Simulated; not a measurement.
# O4Lu2Ni2, r2SCAN +U: a self-consistent calculation at fixed positions

Program: an electronic-structure code (development build), plane waves with its own PAW datasets. The cell is a known structure type with other elements put in, at an estimated volume. It was generated, and needn't be a real material.

## Input

Lengths are in Å, energies in eV and positions fractional. Keys for the starting density, mixing and convergence are left out.

```yaml
crystal:
  lattice:
    - [2.67714766, 4.28997224, 0.0]
    - [2.67714766, -4.28997224, 0.0]
    - [0.0, 0.0, -4.43935106]
  atoms:
    - { symbol: O, position: [0.33, 0.17, 0.75] }
    - { symbol: O, position: [0.67, 0.83, 0.25] }
    - { symbol: O, position: [0.17, 0.33, 0.25] }
    - { symbol: O, position: [0.83, 0.67, 0.75] }
    - { symbol: Lu, position: [0.345, 0.655, 0.75] }
    - { symbol: Lu, position: [0.655, 0.345, 0.25] }
    - { symbol: Ni, position: [0.0, 0.0, 0.0] }
    - { symbol: Ni, position: [0.0, 0.0, 0.5] }
kpoints:
  mp_grid: { grid: [4, 4, 4], shift: [0.5, 0.5, 0.5] }
magnetization:
  spin_polarized: true
scf:
  occupations: { method: fermi_dirac }
hamiltonian:
  pseudopotentials: { kind: paw }
  xc: r2scan
  hubbard:
    projectors: all-electron-ortho-atomic
    sites: [{ species: Ni, l: d, u_eff: 2.72 }]
basis:
  ecutwfc: 500
```

## Result

- Free energy: -43455.0663 eV per cell, -5431.8833 eV per atom (its zero depends on the PAW datasets)
- Energy extrapolated to zero smearing: -43455.0484 eV per cell
- Valence electrons: 110
- k-points at the start of the run: 12
- Spin: collinear
- Total spin moment of the cell: about 2.0 μB

Electrons near each atom are the smooth valence density's integral over a sphere (radii in Å: O 0.95, Lu 1.40, Ni 1.38). The spheres may overlap, only waves up to 11 Å⁻¹ are summed, and the values aren't ionic charges. The spin moments are the program's own, from other spheres that don't overlap.

| Atom | Electrons | Spin moment, μB |
|---|---|---|
| O 1 | 5.75 | 0.03 |
| O 2 | 5.75 | 0.03 |
| O 3 | 5.75 | 0.03 |
| O 4 | 5.75 | 0.03 |
| Lu 5 | 22.64 | 0.01 |
| Lu 6 | 22.64 | 0.01 |
| Ni 7 | 19.02 | 0.97 |
| Ni 8 | 19.02 | 0.97 |

Long-wave Fourier components of the smooth valence density, as its integral over the cell times exp(-iG·r), in electrons:

| h k l | d, Å | Re | Im |
|---|---|---|---|
| 0 1 0 | 4.542 | 8.33 | 0.00 |
| 1 0 0 | 4.542 | 8.33 | 0.00 |
| 1 -1 0 | 4.290 | 27.5 | 0.00 |
| 0 1 1 | 3.175 | -29.1 | 0.00 |
| 0 1 -1 | 3.175 | 29.1 | 0.00 |
| 1 0 1 | 3.175 | 29.1 | 0.00 |
| 1 0 -1 | 3.175 | -29.1 | 0.00 |
| 1 -1 1 | 3.085 | -16.9 | 0.00 |
| 1 -1 -1 | 3.085 | 16.9 | 0.00 |
| 1 1 0 | 2.677 | 41.2 | 0.00 |
| 1 -2 0 | 2.523 | 54.6 | 0.00 |
| 2 -1 0 | 2.523 | 54.6 | 0.00 |
| 0 2 0 | 2.271 | 5.23 | 0.00 |
| 2 0 0 | 2.271 | 5.23 | 0.00 |

This state isn't known to be the ground state.
